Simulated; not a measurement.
# I2Br2O2, a composed functional: a self-consistent calculation at fixed positions

Program: an electronic-structure code (development build), plane waves with its own PAW datasets. The cell is a known structure type with other elements put in, then strained and with its atoms displaced. It was generated, and needn't be a real material.

## Input

Lengths are in Å, energies in eV and positions fractional. Keys for the starting density, mixing and convergence are left out.

```yaml
crystal:
  lattice:
    - [4.078945, -0.008278, 0.023021]
    - [-0.008278, 3.991718, -0.027279]
    - [0.054287, -0.064327, 9.672709]
  atoms:
    - { symbol: I, position: [0.983883, 0.486426, 0.672356] }
    - { symbol: I, position: [0.48834, 0.992264, 0.323035] }
    - { symbol: Br, position: [0.959725, 0.498812, 0.125025] }
    - { symbol: Br, position: [0.490659, 0.985289, 0.878125] }
    - { symbol: O, position: [0.022474, 0.011129, 0.013642] }
    - { symbol: O, position: [0.484693, 0.505026, 0.990507] }
kpoints:
  mp_grid: { grid: [5, 5, 2], shift: [0.5, 0.5, 0.5] }
magnetization:
  spin_polarized: false
scf:
  occupations: { method: fermi_dirac }
  lower_state_search: "off"
hamiltonian:
  pseudopotentials: { kind: paw }
  xc: { exchange: r2scan, correlation: pbe }
basis:
  ecutwfc: 500
```

## Result

- Free energy: -21765.1569 eV per cell, -3627.5262 eV per atom (its zero depends on the PAW datasets)
- Energy extrapolated to zero smearing: -21765.0775 eV per cell
- Valence electrons: 60
- k-points at the start of the run: 25
- Spin: not polarised

Electrons near each atom are the smooth valence density's integral over a sphere (radii in Å: I 1.40, Br 1.40, O 0.95). The spheres may overlap, only waves up to 11 Å⁻¹ are summed, and the values aren't ionic charges.

| Atom | Electrons |
|---|---|
| I 1 | 14.92 |
| I 2 | 14.92 |
| Br 3 | 5.72 |
| Br 4 | 5.72 |
| O 5 | 5.34 |
| O 6 | 5.34 |

Long-wave Fourier components of the smooth valence density, as its integral over the cell times exp(-iG·r), in electrons:

| h k l | d, Å | Re | Im |
|---|---|---|---|
| 0 0 1 | 9.672 | 6.05 | -0.44 |
| 0 0 2 | 4.836 | -5.16 | -0.75 |
| 1 0 0 | 4.079 | -0.16 | -0.05 |
| 0 1 0 | 3.991 | 0.00 | -0.30 |
| 1 0 1 | 3.773 | -1.53 | 14.4 |
| 1 0 -1 | 3.743 | 0.63 | -16.1 |
| 0 1 -1 | 3.707 | -0.78 | 16.7 |
| 0 1 1 | 3.672 | 1.42 | -16.2 |
| 0 0 3 | 3.224 | 25.7 | 0.70 |
| 1 0 2 | 3.135 | 2.58 | -24.8 |
| 1 0 -2 | 3.101 | -1.89 | 22.4 |
| 0 1 -2 | 3.099 | 1.03 | -21.0 |
| 0 1 2 | 3.058 | -1.85 | 20.8 |
| 1 -1 0 | 2.858 | -15.7 | -0.66 |

This state isn't known to be the ground state.
